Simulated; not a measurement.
# Br6Cr2Cs2, r2SCAN: a self-consistent calculation at fixed positions

Program: an electronic-structure code (development build), plane waves with its own PAW datasets. The cell is a known structure type with other elements put in, at an estimated volume. It was generated, and needn't be a real material.

## Input

Lengths are in Å, energies in eV and positions fractional. Keys for the starting density, mixing and convergence are left out.

```yaml
crystal:
  lattice:
    - [3.76068986, 6.51370585, 0.0]
    - [-3.76068986, 6.51370585, 0.0]
    - [0.0, 0.0, 6.24522144]
  atoms:
    - { symbol: Br, position: [0.163, 0.163, 0.25] }
    - { symbol: Br, position: [0.837, 0.326, 0.75] }
    - { symbol: Br, position: [0.674, 0.163, 0.25] }
    - { symbol: Br, position: [0.837, 0.837, 0.75] }
    - { symbol: Br, position: [0.163, 0.674, 0.25] }
    - { symbol: Br, position: [0.326, 0.837, 0.75] }
    - { symbol: Cr, position: [0.0, 0.0, 0.0] }
    - { symbol: Cr, position: [0.0, 0.0, 0.5] }
    - { symbol: Cs, position: [0.3333, 0.3334, 0.75] }
    - { symbol: Cs, position: [0.6666, 0.6667, 0.25] }
kpoints:
  mp_grid: { grid: [3, 3, 3], shift: [0.0, 0.0, 0.0] }
magnetization:
  spin_polarized: false
scf:
  occupations: { method: fermi_dirac, width: 0.0497 }
  lower_state_search: "off"
hamiltonian:
  pseudopotentials: { kind: paw }
  xc: r2scan
basis:
  ecutwfc: 500
```

## Result

- Free energy: -34904.0319 eV per cell, -3490.4032 eV per atom (its zero depends on the PAW datasets)
- Energy extrapolated to zero smearing: -34903.9387 eV per cell
- Valence electrons: 88
- k-points at the start of the run: 8
- Spin: not polarised

Electrons near each atom are the smooth valence density's integral over a sphere (radii in Å: Br 1.40, Cr 1.40, Cs 1.40). The spheres may overlap, only waves up to 11 Å⁻¹ are summed, and the values aren't ionic charges.

| Atom | Electrons |
|---|---|
| Br 1 | 6.13 |
| Br 2 | 6.13 |
| Br 3 | 6.13 |
| Br 4 | 6.13 |
| Br 5 | 6.13 |
| Br 6 | 6.13 |
| Cr 7 | 13.01 |
| Cr 8 | 13.01 |
| Cs 9 | 6.68 |
| Cs 10 | 6.68 |

Long-wave Fourier components of the smooth valence density, as its integral over the cell times exp(-iG·r), in electrons:

| h k l | d, Å | Re | Im |
|---|---|---|---|
| 0 1 0 | 6.514 | 25.1 | 0.00 |
| 1 0 0 | 6.514 | 25.1 | 0.00 |
| 1 1 0 | 6.514 | 25.1 | 0.00 |
| 0 1 1 | 4.508 | 1.31 | 0.00 |
| 0 1 -1 | 4.508 | -1.31 | 0.00 |
| 1 0 1 | 4.508 | 1.31 | 0.00 |
| 1 0 -1 | 4.508 | -1.31 | 0.00 |
| 1 1 1 | 4.508 | -1.31 | 0.00 |
| 1 1 -1 | 4.508 | 1.31 | 0.00 |
| 1 -1 0 | 3.761 | 21.6 | 0.01 |
| 1 2 0 | 3.761 | 21.6 | 0.00 |
| 2 1 0 | 3.761 | 21.6 | 0.00 |
| 0 2 0 | 3.257 | 6.26 | 0.00 |
| 2 0 0 | 3.257 | 6.26 | 0.00 |

This state isn't known to be the ground state.
